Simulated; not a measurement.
# N, a composed functional: a self-consistent calculation at fixed positions

Program: an electronic-structure code (development build), plane waves with its own PAW datasets. The system is an isolated atom, molecule or cluster in a periodic box.

## Input

Lengths are in Å, energies in eV and positions fractional. Keys for the starting density, mixing and convergence are left out.

```yaml
crystal:
  lattice:
    - [10.444671, 0.0, 0.0]
    - [0.0, 9.605775, 0.0]
    - [0.0, 0.0, 11.984845]
  atoms:
    - { symbol: "N", position: [0.977596, 0.394708, 0.451866] }
kpoints:
  mp_grid: { grid: [1, 1, 1], shift: [0.0, 0.0, 0.0] }
magnetization:
  spin_polarized: false
scf:
  occupations: { method: fermi_dirac, width: 0.0441 }
  lower_state_search: "off"
hamiltonian:
  pseudopotentials: { kind: paw }
  xc: { exchange: { slater: 0.88, pbe: 0.12 }, correlation: pbe }
basis:
  ecutwfc: 420
```

## Result

- Free energy: -360.0321 eV per cell, -360.0321 eV per atom (its zero depends on the PAW datasets)
- Energy extrapolated to zero smearing: -359.9404 eV per cell
- Valence electrons: 5
- k-points at the start of the run: 1
- Spin: not polarised

Electrons near each atom are the smooth valence density's integral over a sphere (radii in Å: N 1.02). The spheres may overlap, only waves up to 11 Å⁻¹ are summed, and the values aren't ionic charges.

| Atom | Electrons |
|---|---|
| N 1 | 3.97 |

Long-wave Fourier components of the smooth valence density, as its integral over the cell times exp(-iG·r), in electrons:

| h k l | d, Å | Re | Im |
|---|---|---|---|
| 0 0 1 | 11.985 | -4.62 | -1.44 |
| 1 0 0 | 10.445 | 4.74 | 0.67 |
| 0 1 0 | 9.606 | -3.75 | -2.92 |
| 1 0 1 | 7.874 | -4.19 | -1.99 |
| 1 0 -1 | 7.874 | -4.57 | 0.75 |
| 0 1 1 | 7.495 | 2.62 | 3.78 |
| 0 1 -1 | 7.495 | 4.31 | 1.62 |
| 1 1 0 | 7.070 | -3.16 | -3.27 |
| 1 -1 0 | 7.070 | -3.95 | 2.26 |
| 1 1 1 | 6.090 | 1.98 | 3.94 |
| 1 1 -1 | 6.090 | 3.87 | 2.11 |
| 1 -1 1 | 6.090 | 4.31 | -0.96 |
| 1 -1 -1 | 6.090 | 3.00 | -3.24 |
| 0 0 2 | 5.992 | 3.61 | 2.50 |

This state isn't known to be the ground state.
